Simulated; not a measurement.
# WBr6, a composed functional: a self-consistent calculation at fixed positions

Program: an electronic-structure code (development build), plane waves with its own PAW datasets. The cell is a known structure type with other elements put in, at an estimated volume. It was generated, and needn't be a real material.

## Input

Lengths are in Å, energies in eV and positions fractional. Keys for the starting density, mixing and convergence are left out.

```yaml
crystal:
  lattice:
    - [3.22305403, 5.58248983, 0.0]
    - [-3.22305403, 5.58248983, 0.0]
    - [-3.22305403, 1.86082594, 5.88704975]
  atoms:
    - { symbol: W, position: [0.0, 0.0, 0.0] }
    - { symbol: Br, position: [0.375, 0.84, 0.24] }
    - { symbol: Br, position: [0.785, 0.135, 0.24] }
    - { symbol: Br, position: [0.08, 0.545, 0.24] }
    - { symbol: Br, position: [0.625, 0.16, 0.76] }
    - { symbol: Br, position: [0.215, 0.865, 0.76] }
    - { symbol: Br, position: [0.92, 0.455, 0.76] }
kpoints:
  mp_grid: { grid: [4, 4, 3], shift: [0.0, 0.5, 0.5] }
magnetization:
  spin_polarized: false
scf:
  occupations: { method: fermi_dirac }
  lower_state_search: "off"
hamiltonian:
  pseudopotentials: { kind: paw }
  xc: { exchange: { b88: 0.43, rpbe: 0.57 }, correlation: pbesol }
basis:
  ecutwfc: 420
```

## Result

- Free energy: -27215.7572 eV per cell, -3887.9653 eV per atom (its zero depends on the PAW datasets)
- Energy extrapolated to zero smearing: -27215.7551 eV per cell
- Valence electrons: 56
- k-points at the start of the run: 24
- Spin: not polarised

Electrons near each atom are the smooth valence density's integral over a sphere (radii in Å: W 1.40, Br 1.40). The spheres may overlap, only waves up to 11 Å⁻¹ are summed, and the values aren't ionic charges.

| Atom | Electrons |
|---|---|
| W 1 | 12.73 |
| Br 2 | 6.18 |
| Br 3 | 6.18 |
| Br 4 | 6.18 |
| Br 5 | 6.18 |
| Br 6 | 6.18 |
| Br 7 | 6.18 |

Long-wave Fourier components of the smooth valence density, as its integral over the cell times exp(-iG·r), in electrons:

| h k l | d, Å | Re | Im |
|---|---|---|---|
| 0 0 1 | 5.887 | 13.6 | 0.00 |
| 0 1 1 | 5.323 | 15.0 | 0.00 |
| 1 1 0 | 5.323 | 15.0 | 0.00 |
| 1 0 0 | 5.323 | 15.0 | 0.00 |
| 0 1 0 | 4.719 | 12.6 | 0.00 |
| 1 0 -1 | 4.719 | 12.6 | 0.00 |
| 1 1 1 | 4.719 | 12.6 | 0.00 |
| 0 1 2 | 3.463 | 6.87 | 0.00 |
| 1 1 -1 | 3.463 | 6.86 | 0.00 |
| 1 0 1 | 3.463 | 6.86 | 0.00 |
| 1 2 1 | 3.223 | -1.23 | 0.00 |
| 1 -1 -1 | 3.223 | -1.23 | 0.00 |
| 2 1 0 | 3.223 | -1.23 | 0.00 |
| 0 1 -1 | 2.985 | 5.04 | 0.00 |

This state isn't known to be the ground state.
